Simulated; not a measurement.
# ZrCo3Si2Gd2Mo2C3, PBE: a self-consistent calculation at fixed positions

Program: an electronic-structure code (development build), plane waves with its own PAW datasets. The cell is a stack of two films. It was generated, and needn't be a real material.

## Input

Lengths are in Å, energies in eV and positions fractional. Keys for the starting density, mixing and convergence are left out.

```yaml
crystal:
  lattice:
    - [5.721462, 0.113466, -0.1119]
    - [-0.52109, -3.339623, -0.034183]
    - [-0.207239, 0.139848, 10.913048]
  atoms:
    - { symbol: Zr, position: [0.464656, 0.541328, 0.069639] }
    - { symbol: Co, position: [0.208009, 0.033328, 0.277967] }
    - { symbol: Co, position: [0.968421, 0.0569, 0.061832] }
    - { symbol: Co, position: [0.708421, 0.041591, 0.268901] }
    - { symbol: Si, position: [0.960277, 0.543914, 0.207714] }
    - { symbol: Si, position: [0.460664, 0.543, 0.336045] }
    - { symbol: Gd, position: [0.803121, 0.486975, 0.586926] }
    - { symbol: Gd, position: [0.364137, 0.769125, 0.780011] }
    - { symbol: Mo, position: [0.259866, 0.196686, 0.504367] }
    - { symbol: Mo, position: [0.890004, 0.033009, 0.861632] }
    - { symbol: C, position: [0.68308, 0.442581, 0.824805] }
    - { symbol: C, position: [0.48011, 0.80096, 0.539098] }
    - { symbol: C, position: [0.089035, 0.118648, 0.690695] }
kpoints:
  mp_grid: { grid: [3, 5, 2], shift: [0.5, 0.5, 0.5] }
magnetization:
  spin_polarized: false
scf:
  occupations: { method: fermi_dirac }
  lower_state_search: "off"
hamiltonian:
  pseudopotentials: { kind: paw }
  xc: pbe
basis:
  ecutwfc: 420
```

## Result

- Free energy: -50147.6263 eV per cell, -3857.5097 eV per atom (its zero depends on the PAW datasets)
- Energy extrapolated to zero smearing: -50146.7928 eV per cell
- Valence electrons: 147
- k-points at the start of the run: 15
- Spin: not polarised

Electrons near each atom are the smooth valence density's integral over a sphere (radii in Å: Zr 1.40, Co 1.39, Si 1.40, Gd 1.40, Mo 1.40, C 1.06). The spheres may overlap, only waves up to 11 Å⁻¹ are summed, and the values aren't ionic charges.

| Atom | Electrons |
|---|---|
| Zr 1 | 9.76 |
| Co 2 | 17.18 |
| Co 3 | 16.92 |
| Co 4 | 16.94 |
| Si 5 | 3.98 |
| Si 6 | 3.98 |
| Gd 7 | 15.99 |
| Gd 8 | 16.05 |
| Mo 9 | 12.85 |
| Mo 10 | 12.90 |
| C 11 | 3.79 |
| C 12 | 3.75 |
| C 13 | 3.68 |

Long-wave Fourier components of the smooth valence density, as its integral over the cell times exp(-iG·r), in electrons:

| h k l | d, Å | Re | Im |
|---|---|---|---|
| 0 0 1 | 10.904 | 0.23 | -6.25 |
| 1 0 0 | 5.632 | 7.29 | 0.57 |
| 0 0 2 | 5.452 | -15.2 | -6.35 |
| 1 0 -1 | 5.093 | 11.5 | 8.63 |
| 1 0 1 | 4.920 | 7.53 | 4.65 |
| 1 0 -2 | 4.003 | 1.61 | 10.3 |
| 1 0 2 | 3.837 | 15.6 | -3.48 |
| 0 0 3 | 3.635 | -5.47 | 13.7 |
| 0 1 0 | 3.328 | 30.7 | -8.08 |
| 0 1 -1 | 3.207 | 25.5 | 28.7 |
| 0 1 1 | 3.159 | -1.36 | -18.0 |
| 1 0 -3 | 3.115 | 25.5 | -1.40 |
| 1 -1 0 | 3.113 | 16.3 | 8.76 |
| 1 0 3 | 2.997 | -12.3 | 8.07 |

This state isn't known to be the ground state.
